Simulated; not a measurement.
# SiTbCo, PBE +U: a self-consistent calculation at fixed positions

Program: an electronic-structure code (development build), plane waves with its own PAW datasets. The cell is a known structure type with other elements put in, at an estimated volume. It was generated, and needn't be a real material.

## Input

Lengths are in Å, energies in eV and positions fractional. Keys for the starting density, mixing and convergence are left out.

```yaml
crystal:
  lattice:
    - [0.0, 3.20698249, 3.20698249]
    - [3.20698249, 0.0, 3.20698249]
    - [3.20698249, 3.20698249, 0.0]
  atoms:
    - { symbol: Si, position: [0.5, 0.5, 0.5] }
    - { symbol: Tb, position: [0.0, 0.0, 0.0], spin: 6.0 }
    - { symbol: Co, position: [0.25, 0.25, 0.25], spin: -3.0 }
kpoints:
  mp_grid: { grid: [5, 5, 5], shift: [0.0, 0.0, 0.0] }
magnetization:
  spin_polarized: true
scf:
  occupations: { method: fermi_dirac }
hamiltonian:
  pseudopotentials: { kind: paw }
  xc: pbe
  hubbard:
    projectors: all-electron-ortho-atomic
    sites: [{ species: Tb, l: f, u_eff: 6.93 }]
basis:
  ecutwfc: 420
```

## Result

- Free energy: -15705.8277 eV per cell, -5235.2759 eV per atom (its zero depends on the PAW datasets)
- Energy extrapolated to zero smearing: -15705.7661 eV per cell
- Valence electrons: 40
- k-points at the start of the run: 63 (the crystal's symmetry wasn't imposed)
- Spin: collinear
- Total spin moment of the cell: about 7.4 μB

Electrons near each atom are the smooth valence density's integral over a sphere (radii in Å: Si 1.40, Tb 1.40, Co 1.39). The spheres may overlap, only waves up to 11 Å⁻¹ are summed, and the values aren't ionic charges. The spin moments are the program's own, from other spheres that don't overlap.

| Atom | Electrons | Spin moment, μB |
|---|---|---|
| Si 1 | 3.06 | 0.08 |
| Tb 2 | 16.72 | 6.11 |
| Co 3 | 16.51 | 0.84 |

Eigenvalues of the Hubbard occupation matrices (spin up; spin down):

- Tb 2 4f: 1.00 1.00 1.00 1.00 1.00 1.00 1.00; 0.00 0.00 0.01 0.01 0.01 0.01 1.00

Long-wave Fourier components of the smooth valence density, as the integral over the cell of the density times exp(-iG·r), in electrons:

| h k l | d, Å | Re | Im |
|---|---|---|---|
| 0 0 1 | 3.703 | 11.5 | -13.9 |
| 0 1 0 | 3.703 | 11.5 | -13.9 |
| 1 0 0 | 3.703 | 11.5 | -13.9 |
| 1 1 1 | 3.703 | 11.5 | 13.9 |
| 0 1 1 | 3.207 | 0.24 | 0.00 |
| 1 0 1 | 3.207 | 0.24 | 0.00 |
| 1 1 0 | 3.207 | 0.24 | 0.00 |
| 0 1 -1 | 2.268 | 19.6 | 0.00 |
| 1 0 -1 | 2.268 | 19.6 | 0.00 |
| 1 1 2 | 2.268 | 19.6 | 0.00 |
| 1 2 1 | 2.268 | 19.6 | 0.00 |
| 1 -1 0 | 2.268 | 19.6 | 0.00 |
| 2 1 1 | 2.268 | 19.6 | 0.00 |
| 0 1 2 | 1.934 | 7.33 | 9.22 |

This state isn't known to be the ground state. An open f shell has many self-consistent states, and a run often ends in a higher one.
